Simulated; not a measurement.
# PtLi2Ag2, PBE: a self-consistent calculation at fixed positions

Program: an electronic-structure code (development build), plane waves with its own PAW datasets. The cell is a known structure type with other elements put in, at an estimated volume. It was generated, and needn't be a real material.

## Input

Lengths are in Å, energies in eV and positions fractional. Keys for the starting density, mixing and convergence are left out.

```yaml
crystal:
  lattice:
    - [0.0, 3.135062, 0.0]
    - [4.747596, 0.0, 0.0]
    - [2.373798, 1.567531, -5.157827]
  atoms:
    - { symbol: Pt, position: [0.0, 0.0, 0.0] }
    - { symbol: Li, position: [0.3627, 0.8627, 0.2746] }
    - { symbol: Li, position: [0.6373, 0.1373, 0.7254] }
    - { symbol: Ag, position: [0.35758, 0.35758, 0.28484] }
    - { symbol: Ag, position: [0.64242, 0.64242, 0.71516] }
kpoints:
  mp_grid: { grid: [6, 4, 4], shift: [0.0, 0.0, 0.0] }
magnetization:
  spin_polarized: false
scf:
  occupations: { method: fermi_dirac }
  lower_state_search: "off"
hamiltonian:
  pseudopotentials: { kind: paw }
  xc: pbe
basis:
  ecutwfc: 420
```

## Result

- Free energy: -28111.9055 eV per cell, -5622.3811 eV per atom (its zero depends on the PAW datasets)
- Energy extrapolated to zero smearing: -28111.8741 eV per cell
- Valence electrons: 62
- k-points at the start of the run: 34
- Spin: not polarised

Electrons near each atom are the smooth valence density's integral over a sphere (radii in Å: Pt 1.40, Li 1.40, Ag 1.40). The spheres may overlap, only waves up to 11 Å⁻¹ are summed, and the values aren't ionic charges.

| Atom | Electrons |
|---|---|
| Pt 1 | 17.06 |
| Li 2 | 4.24 |
| Li 3 | 4.24 |
| Ag 4 | 17.96 |
| Ag 5 | 17.96 |

Long-wave Fourier components of the smooth valence density, as its integral over the cell times exp(-iG·r), in electrons:

| h k l | d, Å | Re | Im |
|---|---|---|---|
| 0 0 1 | 5.158 | 7.26 | 0.00 |
| 0 1 0 | 4.313 | -2.26 | 0.00 |
| 0 1 1 | 4.313 | -2.26 | 0.00 |
| 1 0 0 | 3.000 | -7.32 | 0.00 |
| 1 0 1 | 3.000 | -7.31 | 0.00 |
| 0 1 2 | 2.785 | 28.5 | 0.00 |
| 0 1 -1 | 2.785 | 28.5 | 0.00 |
| 1 1 1 | 2.616 | 28.5 | 0.00 |
| 1 -1 0 | 2.616 | 28.5 | 0.00 |
| 0 0 2 | 2.579 | -14.2 | 0.00 |
| 0 2 1 | 2.374 | 32.2 | 0.00 |
| 1 1 0 | 2.333 | 4.20 | 0.00 |
| 1 1 2 | 2.333 | 4.20 | 0.00 |
| 1 -1 1 | 2.333 | 4.20 | 0.00 |

This state isn't known to be the ground state.
